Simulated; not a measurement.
# La2Au2Ge2, r2SCAN with spin-orbit coupling: a self-consistent calculation at fixed positions

Program: an electronic-structure code (development build), plane waves with its own PAW datasets. The cell matches entry 1510164 of the Crystallography Open Database, at 0.996 times its volume per atom.

## Input

Lengths are in Å, energies in eV and positions fractional. Keys for the starting density, mixing and convergence are left out.

```yaml
crystal:
  lattice:
    - [4.455231, 0.0, 0.0]
    - [-2.227616, 3.858348, 0.0]
    - [0.0, 0.0, 8.148121]
  atoms:
    - { symbol: La, position: [0.0, 0.0, 0.0096] }
    - { symbol: La, position: [0.0, 0.0, 0.5096] }
    - { symbol: Au, position: [0.3333, 0.6667, 0.25] }
    - { symbol: Au, position: [0.6666, 0.3333, 0.75] }
    - { symbol: Ge, position: [0.3333, 0.6667, 0.7773] }
    - { symbol: Ge, position: [0.6666, 0.3333, 0.2773] }
kpoints:
  mp_grid: { grid: [5, 5, 3], shift: [0.0, 0.0, 0.0] }
magnetization:
  noncollinear: true
  spin_orbit: true
scf:
  occupations: { method: fermi_dirac, width: 0.063 }
hamiltonian:
  pseudopotentials: { kind: paw_fr }
  xc: r2scan
basis:
  ecutwfc: 500
```

## Result

- Free energy: -47384.7248 eV per cell, -7897.4541 eV per atom (its zero depends on the PAW datasets)
- Energy extrapolated to zero smearing: -47384.7115 eV per cell
- Valence electrons: 88
- k-points at the start of the run: 24
- Spin: spinor wavefunctions, with every site's spin moment under 0.01 μB

Electrons near each atom are the smooth valence density's integral over a sphere (radii in Å: La 1.40, Au 1.40, Ge 1.40). The spheres may overlap, only waves up to 11 Å⁻¹ are summed, and the values aren't ionic charges.

| Atom | Electrons |
|---|---|
| La 1 | 8.17 |
| La 2 | 8.17 |
| Au 3 | 18.04 |
| Au 4 | 18.04 |
| Ge 5 | 13.16 |
| Ge 6 | 13.16 |

Long-wave Fourier components of the smooth valence density, as its integral over the cell times exp(-iG·r), in electrons:

| h k l | d, Å | Re | Im |
|---|---|---|---|
| 0 0 2 | 4.074 | -38.1 | 6.15 |
| 0 1 0 | 3.858 | -13.8 | 0.00 |
| 1 -1 0 | 3.858 | -13.8 | -0.01 |
| 1 0 0 | 3.858 | -13.8 | -0.01 |
| 0 1 1 | 3.487 | 4.85 | 3.18 |
| 0 1 -1 | 3.487 | -4.85 | 3.18 |
| 1 -1 1 | 3.487 | 4.85 | 3.19 |
| 1 -1 -1 | 3.487 | -4.85 | 3.18 |
| 1 0 1 | 3.487 | -4.85 | -3.19 |
| 1 0 -1 | 3.487 | 4.85 | -3.18 |
| 0 1 2 | 2.801 | 26.6 | -3.99 |
| 0 1 -2 | 2.801 | 26.6 | 3.99 |
| 1 -1 2 | 2.801 | 26.7 | -3.99 |
| 1 -1 -2 | 2.801 | 26.7 | 4.00 |

This state isn't known to be the ground state.
